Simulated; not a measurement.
# Na2N2O6, r2SCAN: a self-consistent calculation at fixed positions

Program: an electronic-structure code (development build), plane waves with its own PAW datasets. The cell is strained, with displaced atoms. It was generated, and needn't be a real material.

## Input

Lengths are in Å, energies in eV and positions fractional. Keys for the starting density, mixing and convergence are left out.

```yaml
crystal:
  lattice:
    - [5.159585, -0.056113, -0.044179]
    - [-2.628388, 4.315217, -0.059703]
    - [-2.644846, 1.352664, 5.562724]
  atoms:
    - { symbol: Na, position: [0.004046, 0.994045, 0.016903] }
    - { symbol: Na, position: [0.518631, 0.472004, 0.50731] }
    - { symbol: "N", position: [0.275333, 0.782399, 0.750996] }
    - { symbol: "N", position: [0.756211, 0.254192, 0.244173] }
    - { symbol: O, position: [0.49699, 0.762417, 0.754595] }
    - { symbol: O, position: [0.268402, 0.013829, 0.767595] }
    - { symbol: O, position: [0.000777, 0.48689, 0.769494] }
    - { symbol: O, position: [0.512244, 0.242377, 0.258136] }
    - { symbol: O, position: [0.759383, 0.010642, 0.254187] }
    - { symbol: O, position: [0.99733, 0.469344, 0.246276] }
kpoints:
  mp_grid: { grid: [4, 4, 3], shift: [0.0, 0.0, 0.5] }
magnetization:
  spin_polarized: false
scf:
  occupations: { method: fermi_dirac }
  lower_state_search: "off"
hamiltonian:
  pseudopotentials: { kind: paw }
  xc: r2scan
basis:
  ecutwfc: 500
```

## Result

- Free energy: -7151.2823 eV per cell, -715.1282 eV per atom (its zero depends on the PAW datasets)
- Energy extrapolated to zero smearing: -7151.2823 eV per cell
- Valence electrons: 64
- k-points at the start of the run: 26
- Spin: not polarised

Electrons near each atom are the smooth valence density's integral over a sphere (radii in Å: Na 1.40, N 1.02, O 0.95). The spheres may overlap, only waves up to 11 Å⁻¹ are summed, and the values aren't ionic charges.

| Atom | Electrons |
|---|---|
| Na 1 | 8.36 |
| Na 2 | 8.36 |
| N 3 | 6.58 |
| N 4 | 7.32 |
| O 5 | 6.12 |
| O 6 | 6.03 |
| O 7 | 5.73 |
| O 8 | 6.01 |
| O 9 | 6.13 |
| O 10 | 6.30 |

Long-wave Fourier components of the smooth valence density, as its integral over the cell times exp(-iG·r), in electrons:

| h k l | d, Å | Re | Im |
|---|---|---|---|
| 0 0 1 | 5.564 | 1.30 | -0.57 |
| 1 -1 -1 | 4.308 | -1.41 | 2.01 |
| 1 0 0 | 4.197 | -0.59 | 1.13 |
| 0 1 0 | 4.188 | 1.41 | -3.36 |
| 1 -1 0 | 3.943 | -4.01 | -1.34 |
| 1 0 -1 | 3.932 | -2.13 | 0.90 |
| 0 1 1 | 3.754 | -2.94 | 1.34 |
| 0 1 -1 | 3.048 | 27.9 | 1.94 |
| 1 -1 -2 | 3.042 | 28.0 | -0.73 |
| 1 0 1 | 2.969 | 28.7 | -3.83 |
| 0 0 2 | 2.782 | -17.9 | 0.49 |
| 1 0 -2 | 2.700 | -0.37 | 0.86 |
| 1 -1 1 | 2.679 | 0.16 | 0.93 |
| 0 1 2 | 2.586 | -1.02 | 0.46 |

This state isn't known to be the ground state.
